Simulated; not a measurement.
# RuSr2H6, HSE06: a self-consistent calculation at fixed positions

Program: an electronic-structure code (development build), plane waves with its own PAW datasets. The cell is strained, with displaced atoms. It was generated, and needn't be a real material.

## Input

Lengths are in Å, energies in eV and positions fractional. Keys for the starting density, mixing and convergence are left out.

```yaml
crystal:
  lattice:
    - [-0.02177, 3.881474, 3.7624]
    - [3.599466, 0.082946, 3.657684]
    - [3.739802, 3.917094, -0.05739]
  atoms:
    - { symbol: Ru, position: [0.993445, 0.032934, 0.98435] }
    - { symbol: Sr, position: [0.251923, 0.237062, 0.250791] }
    - { symbol: Sr, position: [0.75661, 0.724906, 0.72613] }
    - { symbol: H, position: [0.748956, 0.210267, 0.266617] }
    - { symbol: H, position: [0.207126, 0.745532, 0.254397] }
    - { symbol: H, position: [0.225265, 0.771134, 0.775998] }
    - { symbol: H, position: [0.809327, 0.216715, 0.749221] }
    - { symbol: H, position: [0.217994, 0.248095, 0.757931] }
    - { symbol: H, position: [0.764027, 0.765404, 0.18167] }
kpoints:
  mp_grid: { grid: [3, 3, 2], shift: [0, 0, 0] }
magnetization:
  spin_polarized: false
scf:
  occupations: { method: fermi_dirac, width: 0.0365 }
hamiltonian:
  pseudopotentials: { kind: paw }
  xc: hse06
basis:
  ecutwfc: 420
```

## Result

The hybrid ran on the mesh above. Its free energy and density were then corrected to a 4×4×4 mesh, by adding the change that a PBE run showed between the two meshes.

- Free energy: -13074.8941 eV per cell, -1452.7660 eV per atom (its zero depends on the PAW datasets)
- Valence electrons: 42
- k-points at the start of the run: 10
- Spin: not polarised

Electrons near each atom are the smooth valence density's integral over a sphere (radii in Å: Ru 1.40, Sr 1.40, H 0.66). The spheres may overlap, only waves up to 11 Å⁻¹ are summed, and the values aren't ionic charges.

| Atom | Electrons |
|---|---|
| Ru 1 | 15.64 |
| Sr 2 | 8.04 |
| Sr 3 | 8.07 |
| H 4 | 0.69 |
| H 5 | 0.66 |
| H 6 | 0.69 |
| H 7 | 0.74 |
| H 8 | 0.73 |
| H 9 | 0.65 |

Long-wave Fourier components of the smooth valence density, as its integral over the cell times exp(-iG·r), in electrons:

| h k l | d, Å | Re | Im |
|---|---|---|---|
| 0 0 1 | 4.430 | 12.0 | 1.22 |
| 1 0 0 | 4.374 | 13.7 | 0.52 |
| 1 1 1 | 4.334 | 14.4 | -0.68 |
| 0 1 0 | 4.210 | 12.1 | -2.59 |
| 1 0 1 | 3.856 | 1.45 | 1.56 |
| 1 1 0 | 3.736 | 1.38 | -2.73 |
| 0 1 1 | 3.676 | 1.74 | -2.91 |
| 1 1 2 | 2.704 | 15.0 | 2.78 |
| 2 1 1 | 2.701 | 15.5 | 0.67 |
| 1 0 -1 | 2.680 | 15.3 | -1.47 |
| 0 1 -1 | 2.665 | 14.8 | -1.90 |
| 1 -1 0 | 2.619 | 14.6 | 1.24 |
| 1 2 1 | 2.565 | 13.8 | -0.18 |
| 1 0 2 | 2.330 | 7.82 | 2.02 |

This state isn't known to be the ground state.
